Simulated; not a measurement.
# NiI2, revPBE0: a self-consistent calculation at fixed positions

Program: an electronic-structure code (development build), plane waves with its own PAW datasets. The cell is strained, with displaced atoms. It was generated, and needn't be a real material.

## Input

Lengths are in Å, energies in eV and positions fractional. Keys for the starting density, mixing and convergence are left out.

```yaml
crystal:
  lattice:
    - [3.832087, -0.052416, 0.042147]
    - [-1.961437, 3.360612, 0.030586]
    - [-1.860372, 1.237885, 6.542852]
  atoms:
    - { symbol: Ni, position: [0.997988, 0.008125, 0.992249], spin: 2.0 }
    - { symbol: I, position: [0.261584, 0.782678, 0.749197], spin: 0.0 }
    - { symbol: I, position: [0.74717, 0.250069, 0.259898], spin: 0.0 }
kpoints:
  mp_grid: { grid: [3, 3, 2], shift: [0, 0, 0] }
magnetization:
  spin_polarized: true
scf:
  occupations: { method: gaussian, width: 0.0108 }
hamiltonian:
  pseudopotentials: { kind: paw }
  xc: revpbe0
basis:
  ecutwfc: 420
```

## Result

The hybrid ran on the mesh above. Its free energy and density were then corrected to a 6×6×3 mesh, by adding the change that a revPBE run showed between the two meshes.

- Free energy: -20885.0806 eV per cell, -6961.6935 eV per atom (its zero depends on the PAW datasets)
- Valence electrons: 52
- k-points at the start of the run: 10
- Spin: collinear
- Total spin moment of the cell: about 2.0 μB

Electrons near each atom are the smooth valence density's integral over a sphere (radii in Å: Ni 1.38, I 1.40). The spheres may overlap, only waves up to 11 Å⁻¹ are summed, and the values aren't ionic charges. The spin moments are the program's own, from other spheres that don't overlap.

| Atom | Electrons | Spin moment, μB |
|---|---|---|
| Ni 1 | 17.07 | 1.54 |
| I 2 | 15.16 | 0.16 |
| I 3 | 15.13 | 0.17 |

Long-wave Fourier components of the smooth valence density, as its integral over the cell times exp(-iG·r), in electrons:

| h k l | d, Å | Re | Im |
|---|---|---|---|
| 0 0 1 | 6.543 | 15.7 | 0.81 |
| 1 -1 -1 | 3.311 | 13.5 | 0.16 |
| 0 0 2 | 3.272 | -7.72 | 2.62 |
| 0 1 0 | 3.268 | 16.2 | -0.94 |
| 1 0 0 | 3.255 | 13.0 | 0.20 |
| 0 1 1 | 3.186 | -7.22 | 2.77 |
| 1 -1 0 | 3.184 | -7.39 | -0.72 |
| 1 0 -1 | 3.080 | -7.02 | -0.52 |
| 1 0 1 | 2.773 | 31.7 | -0.24 |
| 1 -1 -2 | 2.768 | 31.5 | 2.02 |
| 0 1 -1 | 2.718 | 31.0 | -2.64 |
| 0 1 2 | 2.581 | 11.8 | 0.70 |
| 1 -1 1 | 2.558 | 13.8 | 1.46 |
| 1 0 -2 | 2.476 | 13.9 | -0.98 |

This state isn't known to be the ground state.
